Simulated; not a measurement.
# F8Zn2Sr2, PBE: a self-consistent calculation at fixed positions

Program: an electronic-structure code (development build), plane waves with its own PAW datasets. The cell matches entry 1529059 of the Crystallography Open Database, at 1.006 times its volume per atom.

## Input

Lengths are in Å, energies in eV and positions fractional. Keys for the starting density, mixing and convergence are left out.

```yaml
crystal:
  lattice:
    - [0.0, 5.459606, 0.0]
    - [5.459606, 0.0, 0.0]
    - [2.729803, 2.729803, -5.840917]
  atoms:
    - { symbol: F, position: [0.227, 0.322, 0.836] }
    - { symbol: F, position: [0.072, 0.187, 0.336] }
    - { symbol: F, position: [0.937, 0.842, 0.836] }
    - { symbol: F, position: [0.592, 0.477, 0.336] }
    - { symbol: F, position: [0.523, 0.928, 0.664] }
    - { symbol: F, position: [0.678, 0.063, 0.164] }
    - { symbol: F, position: [0.813, 0.408, 0.664] }
    - { symbol: F, position: [0.158, 0.773, 0.164] }
    - { symbol: Zn, position: [0.0, 0.0, 0.0] }
    - { symbol: Zn, position: [0.75, 0.25, 0.5] }
    - { symbol: Sr, position: [0.5, 0.5, 0.0] }
    - { symbol: Sr, position: [0.25, 0.75, 0.5] }
kpoints:
  mp_grid: { grid: [4, 4, 3], shift: [0.0, 0.0, 0.5] }
magnetization:
  spin_polarized: false
scf:
  occupations: { method: fermi_dirac }
  lower_state_search: "off"
hamiltonian:
  pseudopotentials: { kind: paw }
  xc: pbe
basis:
  ecutwfc: 420
```

## Result

- Free energy: -20207.3637 eV per cell, -1683.9470 eV per atom (its zero depends on the PAW datasets)
- Energy extrapolated to zero smearing: -20207.3637 eV per cell
- Valence electrons: 100
- k-points at the start of the run: 26
- Spin: not polarised

Electrons near each atom are the smooth valence density's integral over a sphere (radii in Å: F 0.96, Zn 1.40, Sr 1.40). The spheres may overlap, only waves up to 11 Å⁻¹ are summed, and the values aren't ionic charges.

| Atom | Electrons |
|---|---|
| F 1 | 6.76 |
| F 2 | 6.76 |
| F 3 | 6.76 |
| F 4 | 6.76 |
| F 5 | 6.76 |
| F 6 | 6.76 |
| F 7 | 6.76 |
| F 8 | 6.76 |
| Zn 9 | 12.79 |
| Zn 10 | 12.79 |
| Sr 11 | 7.97 |
| Sr 12 | 7.97 |

Long-wave Fourier components of the smooth valence density, as its integral over the cell times exp(-iG·r), in electrons:

| h k l | d, Å | Re | Im |
|---|---|---|---|
| 0 1 0 | 4.946 | 7.23 | -7.23 |
| 0 1 1 | 4.946 | 7.23 | 7.23 |
| 1 0 0 | 4.946 | 7.23 | 7.23 |
| 1 0 1 | 4.946 | 7.23 | -7.23 |
| 1 1 0 | 3.221 | 28.3 | 0.00 |
| 1 1 2 | 3.221 | 28.3 | 0.00 |
| 1 -1 1 | 3.221 | 28.3 | 0.00 |
| 1 -1 -1 | 3.221 | 28.3 | 0.00 |
| 0 1 2 | 3.170 | 10.1 | -10.1 |
| 0 1 -1 | 3.170 | 10.1 | 10.1 |
| 1 0 2 | 3.170 | 10.1 | 10.1 |
| 1 0 -1 | 3.170 | 10.1 | -10.1 |
| 0 0 2 | 2.921 | 5.02 | 0.00 |
| 0 2 1 | 2.730 | -1.72 | 0.00 |

This state isn't known to be the ground state.
